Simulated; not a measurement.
# Ni2Te2, HSE06: a self-consistent calculation at fixed positions

Program: an electronic-structure code (development build), plane waves with its own PAW datasets. The cell is a known structure type with other elements put in, at an estimated volume. It was generated, and needn't be a real material.

## Input

Lengths are in Å, energies in eV and positions fractional. Keys for the starting density, mixing and convergence are left out.

```yaml
crystal:
  lattice:
    - [3.054316, 0.0, 0.0]
    - [0.0, 3.960758, 0.0]
    - [0.0, 0.0, 6.758905]
  atoms:
    - { symbol: Ni, position: [0.0, 0.5, 0.449], spin: 2.0 }
    - { symbol: Ni, position: [0.5, 0.0, 0.551], spin: 2.0 }
    - { symbol: Te, position: [0.0, 0.0, 0.223] }
    - { symbol: Te, position: [0.5, 0.5, 0.777] }
kpoints:
  mp_grid: { grid: [6, 5, 3], shift: [0, 0, 0] }
magnetization:
  spin_polarized: true
scf:
  occupations: { method: fermi_dirac }
hamiltonian:
  pseudopotentials: { kind: paw }
  xc: hse06
basis:
  ecutwfc: 420
```

## Result

- Free energy: -25644.5948 eV per cell, -6411.1487 eV per atom (its zero depends on the PAW datasets)
- Energy extrapolated to zero smearing: -25644.5773 eV per cell
- Valence electrons: 68
- k-points at the start of the run: 24
- Spin: collinear
- Total spin moment of the cell: about 1.9 μB

Electrons near each atom are the smooth valence density's integral over a sphere (radii in Å: Ni 1.38, Te 1.40). The spheres may overlap, only waves up to 11 Å⁻¹ are summed, and the values aren't ionic charges. The spin moments are the program's own, from other spheres that don't overlap.

| Atom | Electrons | Spin moment, μB |
|---|---|---|
| Ni 1 | 17.77 | 0.89 |
| Ni 2 | 17.77 | 0.89 |
| Te 3 | 14.19 | 0.03 |
| Te 4 | 14.19 | 0.03 |

Long-wave Fourier components of the smooth valence density, as the integral over the cell of the density times exp(-iG·r), in electrons:

| h k l | d, Å | Re | Im |
|---|---|---|---|
| 0 0 1 | 6.759 | -27.3 | 0.00 |
| 0 1 1 | 3.417 | 0.00 | -11.3 |
| 0 1 -1 | 3.417 | 0.00 | 11.3 |
| 0 0 2 | 3.380 | 3.60 | 0.00 |
| 1 0 1 | 2.783 | -0.03 | -25.6 |
| 1 0 -1 | 2.783 | 0.03 | 25.6 |
| 0 1 2 | 2.571 | 0.00 | -20.4 |
| 0 1 -2 | 2.571 | 0.00 | 20.4 |
| 1 1 0 | 2.419 | -8.93 | -0.01 |
| 1 -1 0 | 2.419 | -8.93 | -0.01 |
| 1 1 1 | 2.277 | 24.4 | 0.01 |
| 1 1 -1 | 2.277 | 24.4 | 0.01 |
| 1 -1 1 | 2.277 | 24.4 | 0.01 |
| 1 -1 -1 | 2.277 | 24.4 | 0.01 |

This state isn't known to be the ground state.
